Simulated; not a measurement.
# Se2PtRb2, r2SCAN: a self-consistent calculation at fixed positions

Program: an electronic-structure code (development build), plane waves with its own PAW datasets. The cell is a known structure type with other elements put in, then strained and with its atoms displaced. It was generated, and needn't be a real material.

## Input

Lengths are in Å, energies in eV and positions fractional. Keys for the starting density, mixing and convergence are left out.

```yaml
crystal:
  lattice:
    - [-0.000884, -0.000168, 3.756537]
    - [5.085525, -3.781972, 1.87724]
    - [5.087113, 3.782919, -1.879636]
  atoms:
    - { symbol: Se, position: [0.633033, 0.836077, 0.175634] }
    - { symbol: Se, position: [0.298147, 0.230048, 0.790753] }
    - { symbol: Pt, position: [0.001542, 0.002701, 0.009025] }
    - { symbol: Rb, position: [0.561216, 0.684589, 0.699034] }
    - { symbol: Rb, position: [0.466677, 0.303845, 0.322335] }
kpoints:
  mp_grid: { grid: [5, 3, 3], shift: [0.5, 0.5, 0.5] }
magnetization:
  spin_polarized: false
scf:
  occupations: { method: fermi_dirac, width: 0.0126 }
  lower_state_search: "off"
hamiltonian:
  pseudopotentials: { kind: paw }
  xc: r2scan
basis:
  ecutwfc: 500
```

## Result

- Free energy: -30053.1501 eV per cell, -6010.6300 eV per atom (its zero depends on the PAW datasets)
- Energy extrapolated to zero smearing: -30053.1501 eV per cell
- Valence electrons: 68
- k-points at the start of the run: 23
- Spin: not polarised

Electrons near each atom are the smooth valence density's integral over a sphere (radii in Å: Se 1.40, Pt 1.40, Rb 1.40). The spheres may overlap, only waves up to 11 Å⁻¹ are summed, and the values aren't ionic charges.

| Atom | Electrons |
|---|---|
| Se 1 | 15.62 |
| Se 2 | 15.19 |
| Pt 3 | 17.41 |
| Rb 4 | 7.48 |
| Rb 5 | 7.48 |

Long-wave Fourier components of the smooth valence density, as the integral over the cell of the density times exp(-iG·r), in electrons:

| h k l | d, Å | Re | Im |
|---|---|---|---|
| 0 0 1 | 6.071 | 20.6 | 0.55 |
| 0 1 0 | 6.070 | 19.8 | -2.42 |
| 0 1 1 | 5.086 | 33.0 | -3.63 |
| 0 1 -1 | 3.782 | 5.22 | 7.53 |
| 1 0 -1 | 3.525 | -4.94 | -2.19 |
| 1 1 0 | 3.523 | -10.5 | -0.57 |
| 1 1 -1 | 3.365 | -1.00 | 0.62 |
| 1 0 0 | 3.364 | -8.30 | -1.80 |
| 0 1 2 | 3.095 | 27.1 | -2.20 |
| 0 2 1 | 3.094 | 25.1 | -2.96 |
| 0 0 2 | 3.035 | -11.3 | -3.89 |
| 0 2 0 | 3.035 | -11.1 | 6.17 |
| 1 0 -2 | 2.807 | 9.68 | 1.20 |
| 1 -1 -1 | 2.807 | 4.72 | -2.60 |

This state isn't known to be the ground state.
